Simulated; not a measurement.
# Sr2Ag2N6Li6, r2SCAN: a self-consistent calculation at fixed positions

Program: an electronic-structure code (development build), plane waves with its own PAW datasets. The cell is a known structure type with other elements put in, at an estimated volume. It was generated, and needn't be a real material.

## Input

Lengths are in Å, energies in eV and positions fractional. Keys for the starting density, mixing and convergence are left out.

```yaml
crystal:
  lattice:
    - [5.947068, 0.0, 0.0]
    - [-2.973534, 5.15032, 0.0]
    - [-2.973534, 1.716773, 6.457629]
  atoms:
    - { symbol: Sr, position: [0.33731, 0.66269, 0.01193] }
    - { symbol: Sr, position: [0.66269, 0.33731, 0.98807] }
    - { symbol: Ag, position: [0.06643, 0.93357, 0.19929] }
    - { symbol: Ag, position: [0.93357, 0.06643, 0.80071] }
    - { symbol: "N", position: [0.20767, 0.09463, 0.73081] }
    - { symbol: "N", position: [0.90537, 0.38223, 0.73081] }
    - { symbol: "N", position: [0.61777, 0.79233, 0.73081] }
    - { symbol: "N", position: [0.79233, 0.90537, 0.26919] }
    - { symbol: "N", position: [0.09463, 0.61777, 0.26919] }
    - { symbol: "N", position: [0.38223, 0.20767, 0.26919] }
    - { symbol: Li, position: [0.2349, 0.523, 0.6079] }
    - { symbol: Li, position: [0.477, 0.104, 0.6079] }
    - { symbol: Li, position: [0.896, 0.7651, 0.6079] }
    - { symbol: Li, position: [0.7651, 0.477, 0.3921] }
    - { symbol: Li, position: [0.523, 0.896, 0.3921] }
    - { symbol: Li, position: [0.104, 0.2349, 0.3921] }
kpoints:
  mp_grid: { grid: [4, 4, 3], shift: [0.0, 0.0, 0.5] }
magnetization:
  spin_polarized: false
scf:
  occupations: { method: fermi_dirac }
  lower_state_search: "off"
hamiltonian:
  pseudopotentials: { kind: paw }
  xc: r2scan
basis:
  ecutwfc: 500
```

## Result

- Free energy: -25854.7376 eV per cell, -1615.9211 eV per atom (its zero depends on the PAW datasets)
- Energy extrapolated to zero smearing: -25854.6273 eV per cell
- Valence electrons: 106
- k-points at the start of the run: 26
- Spin: not polarised

Electrons near each atom are the smooth valence density's integral over a sphere (radii in Å: Sr 1.40, Ag 1.40, N 1.02, Li 1.40). The spheres may overlap, only waves up to 11 Å⁻¹ are summed, and the values aren't ionic charges.

| Atom | Electrons |
|---|---|
| Sr 1 | 8.12 |
| Sr 2 | 8.12 |
| Ag 3 | 19.44 |
| Ag 4 | 19.44 |
| N 5 | 4.91 |
| N 6 | 4.91 |
| N 7 | 4.91 |
| N 8 | 4.91 |
| N 9 | 4.91 |
| N 10 | 4.91 |
| Li 11 | 3.22 |
| Li 12 | 3.22 |
| Li 13 | 3.22 |
| Li 14 | 3.22 |
| Li 15 | 3.22 |
| Li 16 | 3.22 |

Long-wave Fourier components of the smooth valence density, as its integral over the cell times exp(-iG·r), in electrons:

| h k l | d, Å | Re | Im |
|---|---|---|---|
| 0 0 1 | 6.458 | 11.4 | 0.00 |
| 1 0 0 | 4.977 | 24.5 | 0.00 |
| 1 -1 -1 | 4.977 | 24.5 | 0.00 |
| 0 1 0 | 4.977 | 24.5 | 0.00 |
| 1 0 -1 | 4.548 | 15.5 | 0.00 |
| 0 1 1 | 4.548 | 15.5 | 0.00 |
| 1 -1 0 | 4.548 | 15.5 | 0.00 |
| 1 0 1 | 3.528 | -9.89 | 0.00 |
| 1 -1 -2 | 3.528 | -9.89 | 0.00 |
| 0 1 -1 | 3.528 | -9.89 | 0.00 |
| 0 0 2 | 3.229 | -29.9 | 0.00 |
| 1 0 -2 | 3.096 | -17.2 | 0.00 |
| 1 -1 1 | 3.096 | -17.2 | 0.00 |
| 0 1 2 | 3.096 | -17.2 | 0.00 |

This state isn't known to be the ground state.
